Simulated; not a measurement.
# K4Zn4Sb4, PBE: a self-consistent calculation at fixed positions

Program: an electronic-structure code (development build), plane waves with its own PAW datasets. The cell is strained, with displaced atoms. It was generated, and needn't be a real material.

## Input

Lengths are in Å, energies in eV and positions fractional. Keys for the starting density, mixing and convergence are left out.

```yaml
crystal:
  lattice:
    - [6.811568, 3.9812, -0.248131]
    - [-2.309502, 4.048714, 0.007523]
    - [4.2649, -0.184351, 10.371104]
  atoms:
    - { symbol: K, position: [0.9935, 0.059989, 0.989551] }
    - { symbol: K, position: [0.505126, 0.450622, 0.005666] }
    - { symbol: K, position: [0.229762, 0.71869, 0.504051] }
    - { symbol: K, position: [0.751956, 0.2239, 0.494233] }
    - { symbol: Zn, position: [0.309796, 0.285327, 0.731424] }
    - { symbol: Zn, position: [0.783064, 0.880373, 0.759561] }
    - { symbol: Zn, position: [0.209038, 0.068216, 0.218798] }
    - { symbol: Zn, position: [0.699467, 0.64787, 0.250152] }
    - { symbol: Sb, position: [0.01453, 0.604044, 0.275089] }
    - { symbol: Sb, position: [0.510666, 0.131882, 0.271822] }
    - { symbol: Sb, position: [0.462295, 0.918967, 0.739425] }
    - { symbol: Sb, position: [0.930541, 0.390151, 0.764481] }
kpoints:
  mp_grid: { grid: [3, 4, 2], shift: [0.5, 0.5, 0.0] }
magnetization:
  spin_polarized: false
scf:
  occupations: { method: fermi_dirac, width: 0.0617 }
  lower_state_search: "off"
hamiltonian:
  pseudopotentials: { kind: paw }
  xc: pbe
basis:
  ecutwfc: 420
```

## Result

- Free energy: -45368.0601 eV per cell, -3780.6717 eV per atom (its zero depends on the PAW datasets)
- Energy extrapolated to zero smearing: -45368.0600 eV per cell
- Valence electrons: 144
- k-points at the start of the run: 12
- Spin: not polarised

Electrons near each atom are the smooth valence density's integral over a sphere (radii in Å: K 1.40, Zn 1.40, Sb 1.40). The spheres may overlap, only waves up to 11 Å⁻¹ are summed, and the values aren't ionic charges.

| Atom | Electrons |
|---|---|
| K 1 | 7.83 |
| K 2 | 7.83 |
| K 3 | 7.83 |
| K 4 | 7.84 |
| Zn 5 | 11.47 |
| Zn 6 | 11.24 |
| Zn 7 | 11.13 |
| Zn 8 | 11.17 |
| Sb 9 | 13.17 |
| Sb 10 | 13.17 |
| Sb 11 | 13.44 |
| Sb 12 | 13.18 |

Long-wave Fourier components of the smooth valence density, as the integral over the cell of the density times exp(-iG·r), in electrons:

| h k l | d, Å | Re | Im |
|---|---|---|---|
| 0 0 1 | 10.483 | -2.30 | 0.49 |
| 1 0 0 | 7.532 | -2.26 | 3.23 |
| 1 0 1 | 7.226 | -1.14 | -0.03 |
| 1 0 -1 | 5.399 | 4.46 | 2.05 |
| 0 0 2 | 5.242 | -60.7 | 3.23 |
| 1 0 2 | 5.072 | -4.96 | 2.90 |
| 0 1 0 | 4.553 | 7.71 | -6.87 |
| 0 1 -1 | 4.546 | -5.34 | -10.0 |
| 1 1 0 | 4.030 | -23.9 | -2.48 |
| 1 -1 1 | 3.993 | -6.81 | -1.75 |
| 2 0 1 | 3.939 | -17.3 | -3.16 |
| 0 1 1 | 3.884 | 7.74 | 0.61 |
| 0 1 -2 | 3.871 | -6.09 | 1.56 |
| 1 0 -2 | 3.802 | 12.2 | -7.19 |

This state isn't known to be the ground state.
